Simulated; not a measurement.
# S5Sn2Cu4, PBE: a self-consistent calculation at fixed positions

Program: an electronic-structure code (development build), plane waves with its own PAW datasets. The cell is a crystal's, with a point defect. It was generated, and needn't be a real material.

## Input

Lengths are in Å, energies in eV and positions fractional. Keys for the starting density, mixing and convergence are left out.

```yaml
crystal:
  lattice:
    - [3.534753, 5.795531, -0.149659]
    - [3.404723, -5.720347, 0.154386]
    - [2.269461, 0.190152, -6.207113]
  atoms:
    - { symbol: S, position: [0.751718, 0.238302, 0.008603] }
    - { symbol: S, position: [0.257167, 0.754205, 0.503054] }
    - { symbol: Sn, position: [0.466175, 0.276073, 0.877108] }
    - { symbol: Sn, position: [0.25367, 0.461866, 0.404501] }
    - { symbol: S, position: [0.04932, 0.886105, 0.024189] }
    - { symbol: S, position: [0.902096, 0.042658, 0.528338] }
    - { symbol: Cu, position: [0.761914, 0.917306, 0.881402] }
    - { symbol: Cu, position: [0.960538, 0.775657, 0.389939] }
    - { symbol: Cu, position: [0.63426, 0.116911, 0.381318] }
    - { symbol: Cu, position: [0.110025, 0.625233, 0.888055] }
    - { symbol: S, position: [0.400867, 0.59325, 0.002235] }
kpoints:
  mp_grid: { grid: [3, 3, 3], shift: [0.5, 0.5, 0.0] }
magnetization:
  spin_polarized: false
scf:
  occupations: { method: fermi_dirac }
  lower_state_search: "off"
hamiltonian:
  pseudopotentials: { kind: paw }
  xc: pbe
basis:
  ecutwfc: 420
```

## Result

- Free energy: -43060.1483 eV per cell, -3914.5589 eV per atom (its zero depends on the PAW datasets)
- Energy extrapolated to zero smearing: -43060.0778 eV per cell
- Valence electrons: 134
- k-points at the start of the run: 14
- Spin: not polarised

Electrons near each atom are the smooth valence density's integral over a sphere (radii in Å: S 1.32, Sn 1.40, Cu 1.40). The spheres may overlap, only waves up to 11 Å⁻¹ are summed, and the values aren't ionic charges.

| Atom | Electrons |
|---|---|
| S 1 | 5.40 |
| S 2 | 5.62 |
| Sn 3 | 12.19 |
| Sn 4 | 12.45 |
| S 5 | 5.40 |
| S 6 | 5.42 |
| Cu 7 | 18.74 |
| Cu 8 | 18.52 |
| Cu 9 | 18.33 |
| Cu 10 | 18.65 |
| S 11 | 5.43 |

Long-wave Fourier components of the smooth valence density, as its integral over the cell times exp(-iG·r), in electrons:

| h k l | d, Å | Re | Im |
|---|---|---|---|
| 0 0 1 | 6.202 | 3.64 | 1.66 |
| 1 -1 0 | 5.751 | -13.0 | 3.64 |
| 1 0 0 | 5.678 | 12.9 | 8.09 |
| 0 1 0 | 5.665 | 10.2 | 16.8 |
| 1 0 1 | 5.090 | -1.90 | 0.71 |
| 0 1 1 | 4.896 | -10.6 | -0.13 |
| 1 -1 1 | 4.333 | -2.63 | 5.56 |
| 1 -1 -1 | 4.110 | 7.99 | -2.08 |
| 0 1 -1 | 3.711 | -1.77 | 6.60 |
| 1 0 -1 | 3.641 | -4.46 | 0.78 |
| 1 1 1 | 3.405 | -1.12 | -5.28 |
| 2 -1 0 | 3.308 | -1.26 | -4.57 |
| 1 -2 0 | 3.301 | 2.40 | -4.80 |
| 1 1 0 | 3.260 | 3.35 | 78.1 |

This state isn't known to be the ground state.
